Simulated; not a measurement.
# Yb2B2O6, PBE: a self-consistent calculation at fixed positions

Program: an electronic-structure code (development build), plane waves with its own PAW datasets. The cell matches entry 7209473 of the Crystallography Open Database, at 0.994 times its volume per atom.

## Input

Lengths are in Å, energies in eV and positions fractional. Keys for the starting density, mixing and convergence are left out.

```yaml
crystal:
  lattice:
    - [2.455565, 4.253162, 0.0]
    - [-2.455565, 4.253162, 0.0]
    - [0.0, -2.835442, 5.424099]
  atoms:
    - { symbol: Yb, position: [0.0, 0.0, 0.0] }
    - { symbol: Yb, position: [0.5, 0.5, 0.5] }
    - { symbol: B, position: [0.25, 0.25, 0.75] }
    - { symbol: B, position: [0.75, 0.75, 0.25] }
    - { symbol: O, position: [0.5301, 0.25, 0.75] }
    - { symbol: O, position: [0.9699, 0.5301, 0.75] }
    - { symbol: O, position: [0.25, 0.9699, 0.75] }
    - { symbol: O, position: [0.4699, 0.75, 0.25] }
    - { symbol: O, position: [0.0301, 0.4699, 0.25] }
    - { symbol: O, position: [0.75, 0.0301, 0.25] }
kpoints:
  mp_grid: { grid: [5, 5, 4], shift: [0.5, 0.5, 0.5] }
magnetization:
  spin_polarized: false
scf:
  occupations: { method: fermi_dirac }
  lower_state_search: "off"
hamiltonian:
  pseudopotentials: { kind: paw }
  xc: pbe
basis:
  ecutwfc: 420
```

## Result

- Free energy: -31319.1857 eV per cell, -3131.9186 eV per atom (its zero depends on the PAW datasets)
- Energy extrapolated to zero smearing: -31318.9287 eV per cell
- Valence electrons: 90
- k-points at the start of the run: 30
- Spin: not polarised

Electrons near each atom are the smooth valence density's integral over a sphere (radii in Å: Yb 1.40, B 1.15, O 0.95). The spheres may overlap, only waves up to 11 Å⁻¹ are summed, and the values aren't ionic charges.

| Atom | Electrons |
|---|---|
| Yb 1 | 22.13 |
| Yb 2 | 22.13 |
| B 3 | 5.36 |
| B 4 | 5.36 |
| O 5 | 5.90 |
| O 6 | 5.90 |
| O 7 | 5.90 |
| O 8 | 5.90 |
| O 9 | 5.90 |
| O 10 | 5.90 |

Long-wave Fourier components of the smooth valence density, as its integral over the cell times exp(-iG·r), in electrons:

| h k l | d, Å | Re | Im |
|---|---|---|---|
| 0 1 -1 | 3.769 | 27.2 | 0.00 |
| 1 1 0 | 3.769 | 27.2 | 0.00 |
| 1 0 -1 | 3.769 | 27.2 | 0.00 |
| 1 1 -2 | 2.940 | 40.1 | 0.00 |
| 0 1 1 | 2.940 | 40.1 | 0.00 |
| 1 0 1 | 2.940 | 40.1 | 0.00 |
| 0 0 2 | 2.712 | 3.20 | 0.00 |
| 1 2 -1 | 2.456 | 20.0 | 0.00 |
| 2 1 -1 | 2.456 | 20.0 | 0.00 |
| 1 -1 0 | 2.456 | 20.0 | 0.00 |
| 1 2 0 | 2.237 | 16.5 | 0.00 |
| 1 2 -2 | 2.237 | -16.5 | 0.00 |
| 1 -1 1 | 2.237 | 16.5 | 0.00 |
| 1 -1 -1 | 2.237 | -16.5 | 0.00 |

This state isn't known to be the ground state.
